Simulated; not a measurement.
# BiP, a composed functional: a self-consistent calculation at fixed positions

Program: an electronic-structure code (development build), plane waves with its own PAW datasets. The system is an isolated atom, molecule or cluster in a periodic box.

## Input

Lengths are in Å, energies in eV and positions fractional. Keys for the starting density, mixing and convergence are left out.

```yaml
crystal:
  lattice:
    - [10.101298, 0.0, 0.0]
    - [0.0, 8.360829, 0.0]
    - [0.0, 0.0, 8.155877]
  atoms:
    - { symbol: Bi, position: [0.383289608, 0.451896802, 0.51856296], spin: 1.0 }
    - { symbol: P, position: [0.616710392, 0.548103198, 0.48143704], spin: 1.0 }
kpoints:
  mp_grid: { grid: [1, 1, 1], shift: [0.0, 0.0, 0.0] }
magnetization:
  spin_polarized: true
scf:
  occupations: { method: fermi_dirac, width: 0.0327 }
hamiltonian:
  pseudopotentials: { kind: paw }
  xc: { exchange: rpbe, correlation: lda }
basis:
  ecutwfc: 420
```

## Result

- Free energy: -13283.7041 eV per cell, -6641.8520 eV per atom (its zero depends on the PAW datasets)
- Energy extrapolated to zero smearing: -13283.7041 eV per cell
- Valence electrons: 20
- k-points at the start of the run: 1
- Spin: collinear, with every site's spin moment under 0.01 μB

Electrons near each atom are the smooth valence density's integral over a sphere (radii in Å: Bi 1.40, P 1.39). The spheres may overlap, only waves up to 11 Å⁻¹ are summed, and the values aren't ionic charges.

| Atom | Electrons |
|---|---|
| Bi 1 | 12.74 |
| P 2 | 4.03 |

Long-wave Fourier components of the smooth valence density, as its integral over the cell times exp(-iG·r), in electrons:

| h k l | d, Å | Re | Im |
|---|---|---|---|
| 1 0 0 | 10.101 | -13.8 | -6.11 |
| 0 1 0 | 8.361 | -17.1 | -2.67 |
| 0 0 1 | 8.156 | -17.7 | 1.04 |
| 1 1 0 | 6.441 | 8.60 | 7.36 |
| 1 -1 0 | 6.441 | 15.2 | 3.60 |
| 1 0 1 | 6.346 | 13.6 | 4.96 |
| 1 0 -1 | 6.346 | 11.0 | 6.42 |
| 0 1 1 | 5.838 | 15.8 | 1.55 |
| 0 1 -1 | 5.838 | 14.7 | 3.42 |
| 1 1 1 | 5.055 | -9.15 | -6.41 |
| 1 1 -1 | 5.055 | -6.18 | -7.35 |
| 1 -1 1 | 5.055 | -14.3 | -2.51 |
| 1 -1 -1 | 5.055 | -12.8 | -4.21 |
| 2 0 0 | 5.051 | 1.73 | 7.95 |

This state isn't known to be the ground state.
